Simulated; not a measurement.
# Ir4B4Y2, a composed functional: a self-consistent calculation at fixed positions

Program: an electronic-structure code (development build), plane waves with its own PAW datasets. The cell is a slab in vacuum. It was generated, and needn't be a real material.

## Input

Lengths are in Å, energies in eV and positions fractional. Keys for the starting density, mixing and convergence are left out.

```yaml
crystal:
  lattice:
    - [6.180336, 0.0, 0.0]
    - [-1.362091, 5.235569, 0.0]
    - [0.0, 0.0, 13.073478]
  atoms:
    - { symbol: Ir, position: [0.945375, 0.321935, 0.052241] }
    - { symbol: Ir, position: [0.36214, 0.437766, 0.134506] }
    - { symbol: Ir, position: [0.956014, 0.83193, 0.055361] }
    - { symbol: Ir, position: [0.197914, 0.181015, 0.310274] }
    - { symbol: B, position: [0.094965, 0.118246, 0.156262] }
    - { symbol: B, position: [0.225593, 0.650671, 0.037103] }
    - { symbol: B, position: [0.45886, 0.508253, 0.294428] }
    - { symbol: B, position: [0.679682, 0.487173, 0.071519] }
    - { symbol: "Y", position: [0.978672, 0.607095, 0.271695] }
    - { symbol: "Y", position: [0.567038, 0.991185, 0.186882] }
kpoints:
  mp_grid: { grid: [3, 4, 1], shift: [0.5, 0.5, 0.0] }
magnetization:
  spin_polarized: false
scf:
  occupations: { method: gaussian, width: 0.1292 }
  lower_state_search: "off"
hamiltonian:
  pseudopotentials: { kind: paw }
  xc: { exchange: rpbe, correlation: pbe }
basis:
  ecutwfc: 420
```

## Result

- Free energy: -56132.5518 eV per cell, -5613.2552 eV per atom (its zero depends on the PAW datasets)
- Energy extrapolated to zero smearing: -56132.5195 eV per cell
- Valence electrons: 102
- k-points at the start of the run: 6
- Spin: not polarised

Electrons near each atom are the smooth valence density's integral over a sphere (radii in Å: Ir 1.40, B 1.15, Y 1.40). The spheres may overlap, only waves up to 11 Å⁻¹ are summed, and the values aren't ionic charges.

| Atom | Electrons |
|---|---|
| Ir 1 | 16.22 |
| Ir 2 | 16.41 |
| Ir 3 | 16.13 |
| Ir 4 | 16.02 |
| B 5 | 3.26 |
| B 6 | 2.85 |
| B 7 | 2.64 |
| B 8 | 2.89 |
| Y 9 | 8.71 |
| Y 10 | 8.70 |

Long-wave Fourier components of the smooth valence density, as its integral over the cell times exp(-iG·r), in electrons:

| h k l | d, Å | Re | Im |
|---|---|---|---|
| 0 0 1 | 13.073 | 44.8 | -65.5 |
| 0 0 2 | 6.537 | -3.58 | -31.6 |
| 1 0 0 | 5.981 | 22.7 | -13.7 |
| 1 0 1 | 5.439 | 0.10 | -0.33 |
| 1 0 -1 | 5.439 | 30.0 | 12.9 |
| 0 1 0 | 5.236 | -8.75 | -12.8 |
| 0 1 1 | 4.860 | -18.7 | 5.47 |
| 0 1 -1 | 4.860 | 3.16 | -3.77 |
| 1 -1 0 | 4.548 | 16.3 | 2.70 |
| 1 0 2 | 4.413 | 21.0 | 13.9 |
| 1 0 -2 | 4.413 | 10.3 | 13.7 |
| 0 0 3 | 4.358 | 12.3 | -16.9 |
| 1 -1 1 | 4.295 | 1.63 | -7.99 |
| 1 -1 -1 | 4.295 | -0.75 | 18.8 |

This state isn't known to be the ground state.
